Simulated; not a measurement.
# Si2Al2Sr3, a composed functional: a self-consistent calculation at fixed positions

Program: an electronic-structure code (development build), plane waves with its own PAW datasets. The cell is strained, with displaced atoms. It was generated, and needn't be a real material.

## Input

Lengths are in Å, energies in eV and positions fractional. Keys for the starting density, mixing and convergence are left out.

```yaml
crystal:
  lattice:
    - [-0.001288, 0.005041, 4.832375]
    - [4.08128, 0.002969, -0.001087]
    - [2.048212, 9.524729, -2.406811]
  atoms:
    - { symbol: Si, position: [0.341918, 0.657979, 0.723067] }
    - { symbol: Si, position: [0.655316, 0.355759, 0.294995] }
    - { symbol: Al, position: [0.435625, 0.106911, 0.857851] }
    - { symbol: Al, position: [0.570579, 0.926184, 0.108891] }
    - { symbol: Sr, position: [0.015282, 0.458946, 0.010794] }
    - { symbol: Sr, position: [0.131382, 0.787401, 0.375514] }
    - { symbol: Sr, position: [0.804075, 0.243902, 0.636442] }
kpoints:
  mp_grid: { grid: [4, 5, 2], shift: [0.0, 0.5, 0.0] }
magnetization:
  spin_polarized: false
scf:
  occupations: { method: fermi_dirac, width: 0.0577 }
  lower_state_search: "off"
hamiltonian:
  pseudopotentials: { kind: paw }
  xc: { exchange: r2scan, correlation: pbe }
basis:
  ecutwfc: 500
```

## Result

- Free energy: -13026.0942 eV per cell, -1860.8706 eV per atom (its zero depends on the PAW datasets)
- Energy extrapolated to zero smearing: -13026.0868 eV per cell
- Valence electrons: 44
- k-points at the start of the run: 22
- Spin: not polarised

Electrons near each atom are the smooth valence density's integral over a sphere (radii in Å: Si 1.40, Al 1.40, Sr 1.40). The spheres may overlap, only waves up to 11 Å⁻¹ are summed, and the values aren't ionic charges.

| Atom | Electrons |
|---|---|
| Si 1 | 3.39 |
| Si 2 | 3.21 |
| Al 3 | 2.32 |
| Al 4 | 2.11 |
| Sr 5 | 8.05 |
| Sr 6 | 8.06 |
| Sr 7 | 8.06 |

Long-wave Fourier components of the smooth valence density, as its integral over the cell times exp(-iG·r), in electrons:

| h k l | d, Å | Re | Im |
|---|---|---|---|
| 0 0 1 | 9.526 | -1.24 | 0.29 |
| 0 0 2 | 4.763 | 1.26 | -0.30 |
| 1 0 0 | 4.686 | 8.12 | 0.79 |
| 1 0 -1 | 4.682 | 4.09 | 0.87 |
| 0 1 1 | 3.992 | 1.33 | -1.94 |
| 0 1 0 | 3.990 | -4.57 | -1.83 |
| 1 0 1 | 3.849 | -2.66 | -3.16 |
| 1 0 -2 | 3.842 | -1.74 | -2.08 |
| 0 1 2 | 3.436 | -11.9 | 0.85 |
| 0 1 -1 | 3.431 | -10.2 | -1.22 |
| 0 0 3 | 3.175 | 13.5 | -2.40 |
| 1 -1 -1 | 3.119 | 5.69 | 4.80 |
| 1 1 0 | 3.117 | 5.38 | 0.25 |
| 1 0 2 | 2.995 | 12.7 | -0.08 |

This state isn't known to be the ground state.
